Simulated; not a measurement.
# K3Cl6Sc, r2SCAN: a self-consistent calculation at fixed positions

Program: an electronic-structure code (development build), plane waves with its own PAW datasets. The cell is a known structure type with other elements put in, then strained and with its atoms displaced. It was generated, and needn't be a real material.

## Input

Lengths are in Å, energies in eV and positions fractional. Keys for the starting density, mixing and convergence are left out.

```yaml
crystal:
  lattice:
    - [-0.219669, 5.345882, 5.260473]
    - [5.442173, -0.256654, 5.297458]
    - [5.186939, 5.127632, -0.001419]
  atoms:
    - { symbol: K, position: [0.220888, 0.227556, 0.244845] }
    - { symbol: K, position: [0.765125, 0.733705, 0.756352] }
    - { symbol: K, position: [0.492861, 0.517089, 0.521892] }
    - { symbol: Cl, position: [0.220774, 0.736203, 0.76898] }
    - { symbol: Cl, position: [0.769475, 0.27577, 0.773981] }
    - { symbol: Cl, position: [0.800276, 0.278565, 0.174473] }
    - { symbol: Cl, position: [0.245684, 0.779021, 0.266695] }
    - { symbol: Cl, position: [0.731532, 0.790209, 0.255336] }
    - { symbol: Cl, position: [0.259824, 0.251797, 0.742795] }
    - { symbol: Sc, position: [0.963202, 0.989145, 0.009707] }
kpoints:
  mp_grid: { grid: [3, 3, 3], shift: [0.0, 0.5, 0.5] }
magnetization:
  spin_polarized: false
scf:
  occupations: { method: fermi_dirac }
  lower_state_search: "off"
hamiltonian:
  pseudopotentials: { kind: paw }
  xc: r2scan
basis:
  ecutwfc: 500
```

## Result

- Free energy: -13290.3686 eV per cell, -1329.0369 eV per atom (its zero depends on the PAW datasets)
- Energy extrapolated to zero smearing: -13290.3686 eV per cell
- Valence electrons: 80
- k-points at the start of the run: 14
- Spin: not polarised

Electrons near each atom are the smooth valence density's integral over a sphere (radii in Å: K 1.40, Cl 1.28, Sc 1.40). The spheres may overlap, only waves up to 11 Å⁻¹ are summed, and the values aren't ionic charges.

| Atom | Electrons |
|---|---|
| K 1 | 7.77 |
| K 2 | 7.77 |
| K 3 | 8.03 |
| Cl 4 | 6.25 |
| Cl 5 | 6.27 |
| Cl 6 | 6.24 |
| Cl 7 | 6.22 |
| Cl 8 | 6.30 |
| Cl 9 | 6.23 |
| Sc 10 | 9.42 |

Long-wave Fourier components of the smooth valence density, as its integral over the cell times exp(-iG·r), in electrons:

| h k l | d, Å | Re | Im |
|---|---|---|---|
| 0 1 0 | 6.388 | 1.84 | 1.20 |
| 1 0 0 | 6.329 | 6.27 | 1.33 |
| 0 0 1 | 6.002 | 5.39 | 1.09 |
| 1 1 1 | 6.000 | -0.64 | 2.36 |
| 0 1 1 | 5.409 | 12.7 | -9.72 |
| 1 0 1 | 5.349 | 13.4 | 3.91 |
| 1 1 0 | 5.279 | 12.0 | -2.68 |
| 1 -1 0 | 3.982 | 15.8 | 1.68 |
| 1 2 1 | 3.790 | 14.0 | 1.03 |
| 0 1 -1 | 3.771 | 14.9 | 2.48 |
| 1 0 -1 | 3.766 | 17.1 | 6.25 |
| 2 1 1 | 3.745 | 14.4 | 8.86 |
| 1 1 2 | 3.647 | 16.2 | 2.28 |
| 0 2 1 | 3.340 | 2.60 | 1.55 |

This state isn't known to be the ground state.
